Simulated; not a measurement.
# Hf2Te2Ge2, HSE06: a self-consistent calculation at fixed positions

Program: an electronic-structure code (development build), plane waves with its own PAW datasets. The cell is a known structure type with other elements put in, then strained and with its atoms displaced. It was generated, and needn't be a real material.

## Input

Lengths are in Å, energies in eV and positions fractional. Keys for the starting density, mixing and convergence are left out.

```yaml
crystal:
  lattice:
    - [3.977287, 0.00278, 0.009065]
    - [0.00278, 3.965253, 0.005804]
    - [0.020232, 0.012952, 8.832676]
  atoms:
    - { symbol: Hf, position: [0.9656, 0.495634, 0.2584] }
    - { symbol: Hf, position: [0.485568, 0.012304, 0.742038] }
    - { symbol: Te, position: [0.971799, 0.502061, 0.608366] }
    - { symbol: Te, position: [0.505987, 0.996418, 0.38504] }
    - { symbol: Ge, position: [0.985635, 0.012657, 0.997473] }
    - { symbol: Ge, position: [0.527551, 0.496527, 0.013895] }
kpoints:
  mp_grid: { grid: [3, 3, 1], shift: [0, 0, 0] }
magnetization:
  spin_polarized: false
scf:
  occupations: { method: fermi_dirac }
hamiltonian:
  pseudopotentials: { kind: paw }
  xc: hse06
basis:
  ecutwfc: 420
```

## Result

The hybrid ran on the mesh above. Its free energy and density were then corrected to a 5×5×2 mesh, by adding the change that a PBE run showed between the two meshes.

- Free energy: -54007.5566 eV per cell, -9001.2594 eV per atom (its zero depends on the PAW datasets)
- Valence electrons: 112
- k-points at the start of the run: 5
- Spin: not polarised

Electrons near each atom are the smooth valence density's integral over a sphere (radii in Å: Hf 1.40, Te 1.40, Ge 1.40). The spheres may overlap, only waves up to 11 Å⁻¹ are summed, and the values aren't ionic charges.

| Atom | Electrons |
|---|---|
| Hf 1 | 23.76 |
| Hf 2 | 23.68 |
| Te 3 | 14.20 |
| Te 4 | 14.24 |
| Ge 5 | 12.85 |
| Ge 6 | 12.87 |

Long-wave Fourier components of the smooth valence density, as its integral over the cell times exp(-iG·r), in electrons:

| h k l | d, Å | Re | Im |
|---|---|---|---|
| 0 0 1 | 8.833 | 1.33 | -1.42 |
| 0 0 2 | 4.416 | -14.8 | -1.35 |
| 1 0 0 | 3.977 | -0.42 | 7.91 |
| 0 1 0 | 3.965 | -0.11 | -2.83 |
| 1 0 1 | 3.633 | 5.08 | -22.1 |
| 0 1 1 | 3.621 | 1.38 | 24.2 |
| 1 0 -1 | 3.620 | -5.14 | 23.8 |
| 0 1 -1 | 3.614 | -0.68 | -26.7 |
| 1 0 2 | 2.962 | 2.28 | -12.0 |
| 0 1 2 | 2.955 | -0.78 | 17.6 |
| 1 0 -2 | 2.949 | 0.31 | 13.4 |
| 0 1 -2 | 2.946 | -0.39 | -15.8 |
| 0 0 3 | 2.944 | 33.2 | -1.43 |
| 1 1 0 | 2.810 | -31.6 | -6.85 |

This state isn't known to be the ground state.
